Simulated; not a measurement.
# Ru4N2, PBE: a self-consistent calculation at fixed positions

Program: an electronic-structure code (development build), plane waves with its own PAW datasets. The cell is a known structure type with other elements put in, then strained and with its atoms displaced. It was generated, and needn't be a real material.

## Input

Lengths are in Å, energies in eV and positions fractional. Keys for the starting density, mixing and convergence are left out.

```yaml
crystal:
  lattice:
    - [3.066845, -0.024799, -0.014512]
    - [-0.040026, 4.925368, -0.036915]
    - [-0.022094, -0.03482, 4.672965]
  atoms:
    - { symbol: Ru, position: [0.979118, 0.338422, 0.276836] }
    - { symbol: Ru, position: [0.480036, 0.160447, 0.764976] }
    - { symbol: Ru, position: [0.005017, 0.66768, 0.747507] }
    - { symbol: Ru, position: [0.494494, 0.853812, 0.233506] }
    - { symbol: "N", position: [0.993285, 0.983078, 0.994865] }
    - { symbol: "N", position: [0.529615, 0.497802, 0.515394] }
kpoints:
  mp_grid: { grid: [6, 4, 4], shift: [0.0, 0.5, 0.0] }
magnetization:
  spin_polarized: false
scf:
  occupations: { method: fermi_dirac }
  lower_state_search: "off"
hamiltonian:
  pseudopotentials: { kind: paw }
  xc: pbe
basis:
  ecutwfc: 420
```

## Result

- Free energy: -24279.7980 eV per cell, -4046.6330 eV per atom (its zero depends on the PAW datasets)
- Energy extrapolated to zero smearing: -24279.6971 eV per cell
- Valence electrons: 74
- k-points at the start of the run: 48
- Spin: not polarised

Electrons near each atom are the smooth valence density's integral over a sphere (radii in Å: Ru 1.40, N 1.02). The spheres may overlap, only waves up to 11 Å⁻¹ are summed, and the values aren't ionic charges.

| Atom | Electrons |
|---|---|
| Ru 1 | 15.42 |
| Ru 2 | 15.44 |
| Ru 3 | 15.62 |
| Ru 4 | 15.46 |
| N 5 | 5.20 |
| N 6 | 5.12 |

Long-wave Fourier components of the smooth valence density, as its integral over the cell times exp(-iG·r), in electrons:

| h k l | d, Å | Re | Im |
|---|---|---|---|
| 0 1 0 | 4.925 | 1.53 | -0.03 |
| 0 0 1 | 4.672 | 0.20 | 0.71 |
| 0 1 -1 | 3.415 | 10.0 | 2.59 |
| 0 1 1 | 3.364 | 8.32 | 1.12 |
| 1 0 0 | 3.066 | 0.04 | 0.19 |
| 1 -1 0 | 2.622 | -12.8 | -2.57 |
| 1 1 0 | 2.584 | -11.6 | -0.65 |
| 1 0 -1 | 2.575 | 0.46 | -0.78 |
| 1 0 1 | 2.552 | 4.47 | -0.64 |
| 0 2 0 | 2.462 | -7.42 | 1.41 |
| 0 0 2 | 2.336 | -23.3 | 1.71 |
| 1 -1 -1 | 2.287 | -23.2 | -3.11 |
| 1 -1 1 | 2.287 | 23.5 | 2.07 |
| 1 1 -1 | 2.277 | 23.4 | 2.22 |

This state isn't known to be the ground state.
